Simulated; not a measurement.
# Os2As4MgN2Be2, PBE: a self-consistent calculation at fixed positions

Program: an electronic-structure code (development build), plane waves with its own PAW datasets. The cell is a stack of two films. It was generated, and needn't be a real material.

## Input

Lengths are in Å, energies in eV and positions fractional. Keys for the starting density, mixing and convergence are left out.

```yaml
crystal:
  lattice:
    - [2.980695, 0.008751, 0.007189]
    - [-0.016566, -5.480521, -0.103786]
    - [0.021606, 0.164773, 8.764302]
  atoms:
    - { symbol: Os, position: [0.793468, 0.236625, 0.574888] }
    - { symbol: Os, position: [0.282596, 0.72383, 0.282201] }
    - { symbol: As, position: [0.799309, 0.626743, 0.065289] }
    - { symbol: As, position: [0.85033, 0.884026, 0.486893] }
    - { symbol: As, position: [0.340191, 0.389547, 0.394392] }
    - { symbol: As, position: [0.368907, 0.066261, 0.160155] }
    - { symbol: Mg, position: [0.667354, 0.54334, 0.772951] }
    - { symbol: "N", position: [0.088229, 0.775637, 0.843177] }
    - { symbol: "N", position: [0.599955, 0.228196, 0.942884] }
    - { symbol: Be, position: [0.125002, 0.119681, 0.840216] }
    - { symbol: Be, position: [0.594911, 0.874898, 0.935331] }
kpoints:
  mp_grid: { grid: [6, 4, 2], shift: [0.5, 0.0, 0.0] }
magnetization:
  spin_polarized: false
scf:
  occupations: { method: methfessel_paxton, width: 0.2032 }
  lower_state_search: "off"
hamiltonian:
  pseudopotentials: { kind: paw }
  xc: pbe
basis:
  ecutwfc: 420
```

## Result

- Free energy: -45064.1453 eV per cell, -4096.7405 eV per atom (its zero depends on the PAW datasets)
- Energy extrapolated to zero smearing: -45064.1407 eV per cell
- Valence electrons: 116
- k-points at the start of the run: 24
- Spin: not polarised

Electrons near each atom are the smooth valence density's integral over a sphere (radii in Å: Os 1.40, As 1.40, Mg 1.40, N 1.02, Be 1.31). The spheres may overlap, only waves up to 11 Å⁻¹ are summed, and the values aren't ionic charges.

| Atom | Electrons |
|---|---|
| Os 1 | 15.50 |
| Os 2 | 15.76 |
| As 3 | 14.50 |
| As 4 | 14.90 |
| As 5 | 14.99 |
| As 6 | 14.41 |
| Mg 7 | 9.80 |
| N 8 | 5.00 |
| N 9 | 4.78 |
| Be 10 | 2.62 |
| Be 11 | 3.58 |

Long-wave Fourier components of the smooth valence density, as its integral over the cell times exp(-iG·r), in electrons:

| h k l | d, Å | Re | Im |
|---|---|---|---|
| 0 0 1 | 8.759 | -10.0 | -18.1 |
| 0 1 0 | 5.478 | -3.66 | 6.62 |
| 0 1 -1 | 4.725 | -12.1 | 15.9 |
| 0 1 1 | 4.567 | 5.67 | 6.45 |
| 0 0 2 | 4.380 | 7.94 | -0.28 |
| 0 1 -2 | 3.485 | 12.6 | 3.38 |
| 0 1 2 | 3.360 | -0.62 | -20.0 |
| 1 0 0 | 2.981 | -6.02 | 7.93 |
| 0 0 3 | 2.920 | -13.4 | -8.01 |
| 1 0 1 | 2.826 | -29.4 | 7.40 |
| 1 0 -1 | 2.818 | 17.9 | -8.56 |
| 0 2 0 | 2.739 | -7.33 | -5.09 |
| 0 2 -1 | 2.643 | 7.44 | -26.7 |
| 1 -1 0 | 2.624 | 6.04 | -15.6 |

This state isn't known to be the ground state.
